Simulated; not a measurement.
# Se2CrK, HSE06: a self-consistent calculation at fixed positions

Program: an electronic-structure code (development build), plane waves with its own PAW datasets. The cell is strained, with displaced atoms. It was generated, and needn't be a real material.

## Input

Lengths are in Å, energies in eV and positions fractional. Keys for the starting density, mixing and convergence are left out.

```yaml
crystal:
  lattice:
    - [-0.015587, 3.805842, 0.08414]
    - [3.327621, -1.916421, -0.068269]
    - [-1.053988, 1.743787, -7.311555]
  atoms:
    - { symbol: Se, position: [0.797019, 0.740951, 0.188398] }
    - { symbol: Se, position: [0.21284, 0.204261, 0.798333] }
    - { symbol: Cr, position: [0.504031, 0.986789, 0.992097], spin: 3.0 }
    - { symbol: K, position: [0.026096, 0.576671, 0.487783] }
kpoints:
  mp_grid: { grid: [3, 3, 1], shift: [0, 0, 0] }
magnetization:
  spin_polarized: true
scf:
  occupations: { method: fermi_dirac, width: 0.015 }
hamiltonian:
  pseudopotentials: { kind: paw }
  xc: hse06
basis:
  ecutwfc: 420
```

## Result

The hybrid ran on the mesh above. Its free energy and density were then corrected to a 6×6×3 mesh, by adding the change that a PBE run showed between the two meshes.

- Free energy: -15860.3226 eV per cell, -3965.0806 eV per atom (its zero depends on the PAW datasets)
- Valence electrons: 55
- k-points at the start of the run: 5
- Spin: collinear
- Total spin moment of the cell: about 3.0 μB

Electrons near each atom are the smooth valence density's integral over a sphere (radii in Å: Se 1.40, Cr 1.40, K 1.40). The spheres may overlap, only waves up to 11 Å⁻¹ are summed, and the values aren't ionic charges. The spin moments are the program's own, from other spheres that don't overlap.

| Atom | Electrons | Spin moment, μB |
|---|---|---|
| Se 1 | 15.14 | -0.16 |
| Se 2 | 15.14 | -0.15 |
| Cr 3 | 13.01 | 3.09 |
| K 4 | 7.91 | -0.01 |

Long-wave Fourier components of the smooth valence density, as its integral over the cell times exp(-iG·r), in electrons:

| h k l | d, Å | Re | Im |
|---|---|---|---|
| 0 0 1 | 7.356 | 15.1 | 0.45 |
| 0 0 2 | 3.678 | -2.76 | 0.35 |
| 0 1 0 | 3.290 | 7.58 | 3.82 |
| 1 0 0 | 3.268 | 1.61 | -0.83 |
| 1 -1 1 | 3.252 | -0.33 | 1.94 |
| 1 -1 0 | 3.212 | 7.40 | -5.19 |
| 0 1 -1 | 3.165 | -5.99 | -5.14 |
| 1 0 1 | 3.126 | 7.62 | 0.46 |
| 0 1 1 | 2.864 | 33.5 | 3.66 |
| 1 0 -1 | 2.864 | -31.0 | 3.09 |
| 1 -1 2 | 2.783 | -30.7 | 0.08 |
| 1 -1 -1 | 2.709 | 5.20 | 0.12 |
| 0 1 -2 | 2.633 | -9.35 | 1.21 |
| 1 0 2 | 2.600 | 4.07 | -0.25 |

This state isn't known to be the ground state.
